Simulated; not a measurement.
# LuCu5, PBE: a self-consistent calculation at fixed positions

Program: an electronic-structure code (development build), plane waves with its own PAW datasets. The cell is strained, with displaced atoms. It was generated, and needn't be a real material.

## Input

Lengths are in Å, energies in eV and positions fractional. Keys for the starting density, mixing and convergence are left out.

```yaml
crystal:
  lattice:
    - [-0.039538, 3.421238, 3.391585]
    - [3.406363, 0.058204, 3.293843]
    - [3.437508, 3.354641, 0.02706]
  atoms:
    - { symbol: Lu, position: [0.007352, 0.988237, 0.010164] }
    - { symbol: Cu, position: [0.664185, 0.644263, 0.608013] }
    - { symbol: Cu, position: [0.118336, 0.652122, 0.600549] }
    - { symbol: Cu, position: [0.630635, 0.630113, 0.112169] }
    - { symbol: Cu, position: [0.612249, 0.130596, 0.608711] }
    - { symbol: Cu, position: [0.232247, 0.271126, 0.273088] }
kpoints:
  mp_grid: { grid: [5, 5, 5], shift: [0.5, 0.5, 0.0] }
magnetization:
  spin_polarized: false
scf:
  occupations: { method: fermi_dirac }
  lower_state_search: "off"
hamiltonian:
  pseudopotentials: { kind: paw }
  xc: pbe
basis:
  ecutwfc: 420
```

## Result

- Free energy: -47858.3679 eV per cell, -7976.3946 eV per atom (its zero depends on the PAW datasets)
- Energy extrapolated to zero smearing: -47858.3303 eV per cell
- Valence electrons: 120
- k-points at the start of the run: 63
- Spin: not polarised

Electrons near each atom are the smooth valence density's integral over a sphere (radii in Å: Lu 1.40, Cu 1.40). The spheres may overlap, only waves up to 11 Å⁻¹ are summed, and the values aren't ionic charges.

| Atom | Electrons |
|---|---|
| Lu 1 | 23.17 |
| Cu 2 | 19.23 |
| Cu 3 | 19.13 |
| Cu 4 | 19.06 |
| Cu 5 | 19.15 |
| Cu 6 | 18.58 |

Long-wave Fourier components of the smooth valence density, as the integral over the cell of the density times exp(-iG·r), in electrons:

| h k l | d, Å | Re | Im |
|---|---|---|---|
| 1 0 0 | 3.977 | 1.81 | 8.27 |
| 1 1 1 | 3.916 | 4.32 | -12.9 |
| 0 0 1 | 3.871 | -8.49 | 2.13 |
| 0 1 0 | 3.824 | -1.83 | 11.2 |
| 0 1 1 | 3.441 | 1.42 | 4.38 |
| 1 0 1 | 3.357 | -0.13 | -1.42 |
| 1 1 0 | 3.327 | -2.29 | 1.75 |
| 1 0 -1 | 2.417 | 26.7 | 1.73 |
| 2 1 1 | 2.408 | 29.0 | 6.11 |
| 1 -1 0 | 2.405 | 27.5 | -4.50 |
| 1 1 2 | 2.401 | 26.6 | 0.83 |
| 1 2 1 | 2.367 | 27.7 | -1.98 |
| 0 1 -1 | 2.320 | 26.1 | -1.62 |
| 1 -1 -1 | 2.084 | 23.5 | 28.6 |

This state isn't known to be the ground state.
